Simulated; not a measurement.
# TiSe11PdZr2, PBE: a self-consistent calculation at fixed positions

Program: an electronic-structure code (development build), plane waves with its own PAW datasets. The cell is a known structure type with other elements put in, then strained and with its atoms displaced. It was generated, and needn't be a real material.

## Input

Lengths are in Å, energies in eV and positions fractional. Keys for the starting density, mixing and convergence are left out.

```yaml
crystal:
  lattice:
    - [5.700582, 4.222502, 0.043691]
    - [5.743875, -4.280409, 0.017016]
    - [4.099214, -0.047787, -8.603581]
  atoms:
    - { symbol: Ti, position: [0.016432, 0.004921, 0.966222] }
    - { symbol: Se, position: [0.250849, 0.773914, 0.691427] }
    - { symbol: Se, position: [0.143361, 0.822432, 0.315669] }
    - { symbol: Se, position: [0.72335, 0.188347, 0.336106] }
    - { symbol: Se, position: [0.78599, 0.244924, 0.675873] }
    - { symbol: Pd, position: [0.964892, 0.967465, 0.51162] }
    - { symbol: Se, position: [0.278386, 0.2305, 0.942671] }
    - { symbol: Se, position: [0.719321, 0.681336, 0.132395] }
    - { symbol: Se, position: [0.323315, 0.668247, 0.988999] }
    - { symbol: Se, position: [0.693933, 0.323539, 0.016426] }
    - { symbol: Zr, position: [0.556277, 0.503578, 0.752372] }
    - { symbol: Zr, position: [0.440505, 0.539559, 0.247107] }
    - { symbol: Se, position: [0.23837, 0.270294, 0.350132] }
    - { symbol: Se, position: [0.766759, 0.756584, 0.659149] }
    - { symbol: Se, position: [0.480429, 0.490074, 0.507162] }
kpoints:
  mp_grid: { grid: [3, 3, 2], shift: [0.5, 0.0, 0.5] }
magnetization:
  spin_polarized: false
scf:
  occupations: { method: fermi_dirac }
  lower_state_search: "off"
hamiltonian:
  pseudopotentials: { kind: paw }
  xc: pbe
basis:
  ecutwfc: 420
```

## Result

- Free energy: -77999.9207 eV per cell, -5199.9947 eV per atom (its zero depends on the PAW datasets)
- Energy extrapolated to zero smearing: -77999.6641 eV per cell
- Valence electrons: 230
- k-points at the start of the run: 9
- Spin: not polarised

Electrons near each atom are the smooth valence density's integral over a sphere (radii in Å: Ti 1.40, Se 1.40, Pd 1.40, Zr 1.40). The spheres may overlap, only waves up to 11 Å⁻¹ are summed, and the values aren't ionic charges.

| Atom | Electrons |
|---|---|
| Ti 1 | 10.34 |
| Se 2 | 14.87 |
| Se 3 | 15.09 |
| Se 4 | 14.74 |
| Se 5 | 15.15 |
| Pd 6 | 17.54 |
| Se 7 | 14.75 |
| Se 8 | 15.08 |
| Se 9 | 15.01 |
| Se 10 | 14.90 |
| Zr 11 | 10.52 |
| Zr 12 | 10.56 |
| Se 13 | 14.84 |
| Se 14 | 15.29 |
| Se 15 | 14.99 |

Long-wave Fourier components of the smooth valence density, as its integral over the cell times exp(-iG·r), in electrons:

| h k l | d, Å | Re | Im |
|---|---|---|---|
| 0 0 1 | 8.625 | -9.51 | -0.85 |
| 0 1 0 | 6.593 | -12.8 | 2.74 |
| 1 0 0 | 6.551 | -11.6 | 3.53 |
| 0 1 1 | 6.114 | -22.0 | -2.31 |
| 1 0 1 | 6.042 | -22.5 | -8.22 |
| 1 1 1 | 5.618 | -7.90 | -12.3 |
| 1 1 0 | 5.179 | 81.5 | 5.27 |
| 1 0 -1 | 4.658 | -2.54 | -9.22 |
| 0 1 -1 | 4.655 | -3.70 | -4.96 |
| 1 1 2 | 4.345 | -4.18 | 7.69 |
| 0 0 2 | 4.312 | 11.3 | -2.54 |
| 1 -1 0 | 4.251 | 40.9 | -8.80 |
| 0 1 2 | 4.174 | 47.7 | -2.35 |
| 1 0 2 | 4.139 | 52.2 | -2.71 |

This state isn't known to be the ground state.
